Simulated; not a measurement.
# Cl4K2Pd, PBE with spin-orbit coupling: a self-consistent calculation at fixed positions

Program: an electronic-structure code (development build), plane waves with its own PAW datasets. The cell is strained, with displaced atoms. It was generated, and needn't be a real material.

## Input

Lengths are in Å, energies in eV and positions fractional. Keys for the starting density, mixing and convergence are left out.

```yaml
crystal:
  lattice:
    - [7.15146, 0.040439, 0.001353]
    - [0.040439, 7.0879, -0.027879]
    - [0.000785, -0.016188, 4.119623]
  atoms:
    - { symbol: Cl, position: [0.2355, 0.243234, 0.01978] }
    - { symbol: Cl, position: [0.780813, 0.241047, 0.000657] }
    - { symbol: Cl, position: [0.737452, 0.789352, 0.979932] }
    - { symbol: Cl, position: [0.252109, 0.806581, 0.037086] }
    - { symbol: K, position: [0.981475, 0.488583, 0.451636] }
    - { symbol: K, position: [0.511359, 0.018503, 0.546155] }
    - { symbol: Pd, position: [0.029256, 0.034735, 0.044335], spin: 1, spin_axis: [0.00019, -0.00393, 0.99999] }
kpoints:
  mp_grid: { grid: [3, 3, 5], shift: [0.0, 0.0, 0.0] }
magnetization:
  noncollinear: true
  spin_orbit: true
scf:
  occupations: { method: gaussian, width: 0.0503 }
hamiltonian:
  pseudopotentials: { kind: paw_fr }
  xc: pbe
basis:
  ecutwfc: 420
```

## Result

- Free energy: -14377.3781 eV per cell, -2053.9112 eV per atom (its zero depends on the PAW datasets)
- Energy extrapolated to zero smearing: -14377.3781 eV per cell
- Valence electrons: 64
- k-points at the start of the run: 45
- Spin: spinor wavefunctions, with every site's spin moment under 0.01 μB

Electrons near each atom are the smooth valence density's integral over a sphere (radii in Å: Cl 1.28, K 1.40, Pd 1.40). The spheres may overlap, only waves up to 11 Å⁻¹ are summed, and the values aren't ionic charges.

| Atom | Electrons |
|---|---|
| Cl 1 | 6.40 |
| Cl 2 | 6.28 |
| Cl 3 | 6.17 |
| Cl 4 | 6.27 |
| K 5 | 7.82 |
| K 6 | 7.84 |
| Pd 7 | 17.51 |

Long-wave Fourier components of the smooth valence density, as its integral over the cell times exp(-iG·r), in electrons:

| h k l | d, Å | Re | Im |
|---|---|---|---|
| 1 0 0 | 7.151 | 17.3 | -1.58 |
| 0 1 0 | 7.087 | 20.4 | -5.50 |
| 1 1 0 | 5.063 | -0.14 | -8.56 |
| 1 -1 0 | 5.006 | 1.39 | 1.47 |
| 0 0 1 | 4.120 | 20.7 | -5.07 |
| 2 0 0 | 3.576 | 6.54 | -3.93 |
| 0 1 -1 | 3.574 | 16.0 | -1.83 |
| 1 0 1 | 3.570 | 10.5 | -10.2 |
| 1 0 -1 | 3.569 | 15.8 | 3.73 |
| 0 1 1 | 3.550 | 14.1 | -2.44 |
| 0 2 0 | 3.544 | 7.40 | -1.99 |
| 2 1 0 | 3.207 | 8.87 | -9.80 |
| 1 1 -1 | 3.204 | 22.8 | -2.49 |
| 1 -1 1 | 3.190 | 21.6 | -0.47 |

This state isn't known to be the ground state.
